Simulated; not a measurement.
# P2Ni2Eu, HSE06: a self-consistent calculation at fixed positions

Program: an electronic-structure code (development build), plane waves with its own PAW datasets. The cell is strained, with displaced atoms. It was generated, and needn't be a real material.

## Input

Lengths are in Å, energies in eV and positions fractional. Keys for the starting density, mixing and convergence are left out.

```yaml
crystal:
  lattice:
    - [-0.057903, 3.867428, 0.045855]
    - [3.903621, -0.057903, -0.048607]
    - [1.981298, 1.849633, -4.767274]
  atoms:
    - { symbol: P, position: [0.424367, 0.370875, 0.243557], spin: 0.0 }
    - { symbol: P, position: [0.598888, 0.584556, 0.773962], spin: 0.0 }
    - { symbol: Ni, position: [0.824596, 0.311146, 0.472393], spin: 2.0 }
    - { symbol: Ni, position: [0.248004, 0.805903, 0.496767], spin: 2.0 }
    - { symbol: Eu, position: [0.015184, 0.020497, 0.008614], spin: 7.0 }
kpoints:
  mp_grid: { grid: [3, 3, 2], shift: [0, 0, 0] }
magnetization:
  spin_polarized: true
scf:
  occupations: { method: fermi_dirac }
hamiltonian:
  pseudopotentials: { kind: paw }
  xc: hse06
basis:
  ecutwfc: 420
```

## Result

The hybrid ran on the mesh above. Its free energy and density were then corrected to a 5×5×4 mesh, by adding the change that a PBE run showed between the two meshes.

- Free energy: -21960.0459 eV per cell, -4392.0092 eV per atom (its zero depends on the PAW datasets)
- Valence electrons: 63
- k-points at the start of the run: 10
- Spin: collinear
- Total spin moment of the cell: about 6.8 μB

Electrons near each atom are the smooth valence density's integral over a sphere (radii in Å: P 1.39, Ni 1.38, Eu 1.40). The spheres may overlap, only waves up to 11 Å⁻¹ are summed, and the values aren't ionic charges. The spin moments are the program's own, from other spheres that don't overlap.

| Atom | Electrons | Spin moment, μB |
|---|---|---|
| P 1 | 5.25 | -0.01 |
| P 2 | 4.94 | -0.02 |
| Ni 3 | 18.17 | 0.03 |
| Ni 4 | 18.19 | 0.01 |
| Eu 5 | 15.03 | 6.64 |

Long-wave Fourier components of the smooth valence density, as the integral over the cell of the density times exp(-iG·r), in electrons:

| h k l | d, Å | Re | Im |
|---|---|---|---|
| 0 0 1 | 4.764 | -17.9 | -3.85 |
| 0 1 1 | 3.642 | 5.99 | -1.91 |
| 1 0 0 | 3.611 | 13.9 | -2.37 |
| 0 1 0 | 3.580 | 6.92 | -1.82 |
| 1 0 1 | 3.554 | 3.41 | -0.68 |
| 1 -1 0 | 2.787 | -13.6 | -3.95 |
| 1 1 1 | 2.706 | -11.4 | 9.93 |
| 0 1 2 | 2.493 | 12.6 | -2.44 |
| 1 0 -1 | 2.482 | 1.61 | 2.13 |
| 1 -1 -1 | 2.442 | 31.6 | 1.62 |
| 0 1 -1 | 2.434 | 10.8 | -1.39 |
| 1 0 2 | 2.427 | 11.2 | -1.92 |
| 0 0 2 | 2.382 | 29.0 | 4.01 |
| 1 -1 1 | 2.371 | 30.6 | 5.45 |

This state isn't known to be the ground state. The atoms' spin moments are those before the correction to the finer mesh.
